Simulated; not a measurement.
# BaYbCo2Ru5, PBE: a self-consistent calculation at fixed positions

Program: an electronic-structure code (development build), plane waves with its own PAW datasets. The cell is a known structure type with other elements put in, at an estimated volume. It was generated, and needn't be a real material.

## Input

Lengths are in Å, energies in eV and positions fractional. Keys for the starting density, mixing and convergence are left out.

```yaml
crystal:
  lattice:
    - [4.17178073, 0.0, 0.0]
    - [0.0, 4.17178073, 0.0]
    - [0.0, 0.0, 8.04120996]
  atoms:
    - { symbol: Ba, position: [0.0, 0.0, 0.0] }
    - { symbol: Yb, position: [0.0, 0.0, 0.5] }
    - { symbol: Co, position: [0.5, 0.5, 0.2593] }
    - { symbol: Co, position: [0.5, 0.5, 0.7407] }
    - { symbol: Ru, position: [0.5, 0.5, 0.0] }
    - { symbol: Ru, position: [0.0, 0.5, 0.3122] }
    - { symbol: Ru, position: [0.5, 0.0, 0.3122] }
    - { symbol: Ru, position: [0.0, 0.5, 0.6878] }
    - { symbol: Ru, position: [0.5, 0.0, 0.6878] }
kpoints:
  mp_grid: { grid: [4, 4, 3], shift: [0.0, 0.0, 0.5] }
magnetization:
  spin_polarized: true
scf:
  occupations: { method: fermi_dirac }
hamiltonian:
  pseudopotentials: { kind: paw }
  xc: pbe
basis:
  ecutwfc: 420
```

## Result

- Free energy: -59377.9792 eV per cell, -6597.5532 eV per atom (its zero depends on the PAW datasets)
- Energy extrapolated to zero smearing: -59377.7587 eV per cell
- Valence electrons: 148
- k-points at the start of the run: 12
- Spin: collinear, with every site's spin moment under 0.01 μB

Electrons near each atom are the smooth valence density's integral over a sphere (radii in Å: Ba 1.40, Yb 1.40, Co 1.39, Ru 1.40). The spheres may overlap, only waves up to 11 Å⁻¹ are summed, and the values aren't ionic charges.

| Atom | Electrons |
|---|---|
| Ba 1 | 7.61 |
| Yb 2 | 22.88 |
| Co 3 | 18.73 |
| Co 4 | 18.73 |
| Ru 5 | 15.68 |
| Ru 6 | 15.68 |
| Ru 7 | 15.68 |
| Ru 8 | 15.68 |
| Ru 9 | 15.68 |

Long-wave Fourier components of the smooth valence density, as its integral over the cell times exp(-iG·r), in electrons:

| h k l | d, Å | Re | Im |
|---|---|---|---|
| 0 0 1 | 8.041 | -23.7 | 0.00 |
| 0 1 0 | 4.172 | -16.1 | 0.00 |
| 1 0 0 | 4.172 | -16.1 | 0.00 |
| 0 0 2 | 4.021 | -25.6 | 0.00 |
| 0 1 1 | 3.703 | -23.4 | 0.00 |
| 0 1 -1 | 3.703 | -23.4 | 0.00 |
| 1 0 1 | 3.703 | -23.4 | 0.00 |
| 1 0 -1 | 3.703 | -23.4 | 0.00 |
| 1 1 0 | 2.950 | 15.9 | 0.00 |
| 1 -1 0 | 2.950 | 15.9 | 0.00 |
| 0 1 2 | 2.895 | 34.4 | 0.00 |
| 0 1 -2 | 2.895 | 34.4 | 0.00 |
| 1 0 2 | 2.895 | 34.4 | 0.00 |
| 1 0 -2 | 2.895 | 34.4 | 0.00 |

This state isn't known to be the ground state.
